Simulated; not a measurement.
# Bi2O4AgGd, a composed functional: a self-consistent calculation at fixed positions

Program: an electronic-structure code (development build), plane waves with its own PAW datasets. The cell is a known structure type with other elements put in, then strained and with its atoms displaced. It was generated, and needn't be a real material.

## Input

Lengths are in Å, energies in eV and positions fractional. Keys for the starting density, mixing and convergence are left out.

```yaml
crystal:
  lattice:
    - [3.901596, -0.015733, -0.052308]
    - [-0.015733, 3.9161, 0.041768]
    - [-0.120413, 0.096149, 8.814922]
  atoms:
    - { symbol: Bi, position: [0.504887, 0.502735, 0.723967] }
    - { symbol: Bi, position: [0.504762, 0.50314, 0.28993] }
    - { symbol: O, position: [0.510998, 0.9986, 0.843863] }
    - { symbol: O, position: [0.99103, 0.506162, 0.847488] }
    - { symbol: O, position: [0.511889, 0.001924, 0.15542] }
    - { symbol: O, position: [0.997135, 0.49906, 0.153445] }
    - { symbol: Ag, position: [0.987131, 0.0076, 0.499904] }
    - { symbol: Gd, position: [0.016825, 0.003856, 0.007075] }
kpoints:
  mp_grid: { grid: [5, 5, 2], shift: [0.5, 0.5, 0.5] }
magnetization:
  spin_polarized: false
scf:
  occupations: { method: fermi_dirac }
  lower_state_search: "off"
hamiltonian:
  pseudopotentials: { kind: paw }
  xc: { exchange: { rpbe: 0.32, b88: 0.68 }, correlation: lda }
basis:
  ecutwfc: 420
```

## Result

- Free energy: -44450.4938 eV per cell, -5556.3117 eV per atom (its zero depends on the PAW datasets)
- Energy extrapolated to zero smearing: -44450.2945 eV per cell
- Valence electrons: 91
- k-points at the start of the run: 25
- Spin: not polarised

Electrons near each atom are the smooth valence density's integral over a sphere (radii in Å: Bi 1.40, O 0.95, Ag 1.40, Gd 1.40). The spheres may overlap, only waves up to 11 Å⁻¹ are summed, and the values aren't ionic charges.

| Atom | Electrons |
|---|---|
| Bi 1 | 12.79 |
| Bi 2 | 12.71 |
| O 3 | 5.73 |
| O 4 | 5.73 |
| O 5 | 5.71 |
| O 6 | 5.71 |
| Ag 7 | 18.02 |
| Gd 8 | 15.90 |

Long-wave Fourier components of the smooth valence density, as its integral over the cell times exp(-iG·r), in electrons:

| h k l | d, Å | Re | Im |
|---|---|---|---|
| 0 0 1 | 8.811 | 6.20 | -0.51 |
| 0 0 2 | 4.405 | 1.92 | 0.52 |
| 0 1 0 | 3.915 | 7.86 | -0.50 |
| 1 0 0 | 3.900 | 7.78 | 1.58 |
| 0 1 1 | 3.607 | 1.43 | -0.28 |
| 1 0 -1 | 3.603 | 2.15 | -1.17 |
| 0 1 -1 | 3.550 | 1.93 | 1.08 |
| 1 0 1 | 3.532 | 1.72 | -2.64 |
| 1 0 -2 | 2.960 | 37.5 | 1.24 |
| 0 1 2 | 2.958 | 36.4 | -3.29 |
| 0 0 3 | 2.937 | -10.8 | -2.59 |
| 0 1 -2 | 2.896 | 36.3 | 0.97 |
| 1 0 2 | 2.882 | 36.1 | -2.85 |
| 1 -1 0 | 2.774 | 18.8 | 0.72 |

A later search on this cell and these settings reached a state 4.7 meV per atom lower, so the state above isn't the ground state.
